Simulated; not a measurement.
# FeAlF11IrRb2, PBEsol: a self-consistent calculation at fixed positions

Program: an electronic-structure code (development build), plane waves with its own PAW datasets. The cell is a stack of two films. It was generated, and needn't be a real material.

## Input

Lengths are in Å, energies in eV and positions fractional. Keys for the starting density, mixing and convergence are left out.

```yaml
crystal:
  lattice:
    - [5.583916, -0.138345, 0.056734]
    - [2.902635, -5.646507, -0.023829]
    - [0.080074, 0.068567, 7.78038]
  atoms:
    - { symbol: Fe, position: [0.371747, 0.780533, 0.131247] }
    - { symbol: Al, position: [0.382975, 0.276747, 0.116982] }
    - { symbol: F, position: [0.676376, 0.19228, 0.275281] }
    - { symbol: F, position: [0.706289, 0.684327, 0.282138] }
    - { symbol: F, position: [0.177288, 0.455057, 0.280974] }
    - { symbol: F, position: [0.504806, 0.464464, 0.033586] }
    - { symbol: F, position: [0.251142, 0.090704, 0.216826] }
    - { symbol: Ir, position: [0.874887, 0.3012, 0.416598] }
    - { symbol: Rb, position: [0.539741, 0.981941, 0.825561] }
    - { symbol: Rb, position: [0.220724, 0.638873, 0.588905] }
    - { symbol: F, position: [0.040519, 0.44991, 0.867559] }
    - { symbol: F, position: [0.043739, 0.988509, 0.868867] }
    - { symbol: F, position: [0.555735, 0.457741, 0.862348] }
    - { symbol: F, position: [0.716915, 0.624353, 0.53166] }
    - { symbol: F, position: [0.719313, 0.162309, 0.537519] }
    - { symbol: F, position: [0.20091, 0.149836, 0.546634] }
kpoints:
  mp_grid: { grid: [4, 3, 3], shift: [0.0, 0.0, 0.0] }
magnetization:
  spin_polarized: false
scf:
  occupations: { method: fermi_dirac }
  lower_state_search: "off"
hamiltonian:
  pseudopotentials: { kind: paw }
  xc: pbesol
basis:
  ecutwfc: 420
```

## Result

- Free energy: -31998.0426 eV per cell, -1999.8777 eV per atom (its zero depends on the PAW datasets)
- Energy extrapolated to zero smearing: -31997.8270 eV per cell
- Valence electrons: 131
- k-points at the start of the run: 19
- Spin: not polarised

Electrons near each atom are the smooth valence density's integral over a sphere (radii in Å: Fe 1.40, Al 1.40, F 0.96, Ir 1.40, Rb 1.40). The spheres may overlap, only waves up to 11 Å⁻¹ are summed, and the values aren't ionic charges.

| Atom | Electrons |
|---|---|
| Fe 1 | 15.65 |
| Al 2 | 3.75 |
| F 3 | 6.78 |
| F 4 | 6.61 |
| F 5 | 6.76 |
| F 6 | 7.00 |
| F 7 | 6.76 |
| Ir 8 | 16.47 |
| Rb 9 | 7.48 |
| Rb 10 | 7.47 |
| F 11 | 6.58 |
| F 12 | 6.59 |
| F 13 | 6.84 |
| F 14 | 6.66 |
| F 15 | 6.81 |
| F 16 | 6.69 |

Long-wave Fourier components of the smooth valence density, as its integral over the cell times exp(-iG·r), in electrons:

| h k l | d, Å | Re | Im |
|---|---|---|---|
| 0 0 1 | 7.778 | -6.53 | -16.9 |
| 0 1 0 | 5.572 | -10.4 | -11.3 |
| 1 1 0 | 5.081 | 12.2 | -23.7 |
| 1 0 0 | 4.902 | -7.91 | -0.93 |
| 0 1 -1 | 4.571 | 3.33 | 14.3 |
| 0 1 1 | 4.490 | 0.33 | 19.3 |
| 1 1 1 | 4.274 | -6.03 | 2.65 |
| 1 1 -1 | 4.233 | 19.1 | 3.53 |
| 1 0 1 | 4.198 | -19.5 | -12.0 |
| 1 0 -1 | 4.098 | -16.4 | -24.2 |
| 0 0 2 | 3.889 | 1.04 | 7.71 |
| 0 1 -2 | 3.218 | -27.3 | 1.99 |
| 0 1 2 | 3.161 | 13.3 | -12.4 |
| 1 2 0 | 3.158 | 7.62 | -8.54 |

This state isn't known to be the ground state.
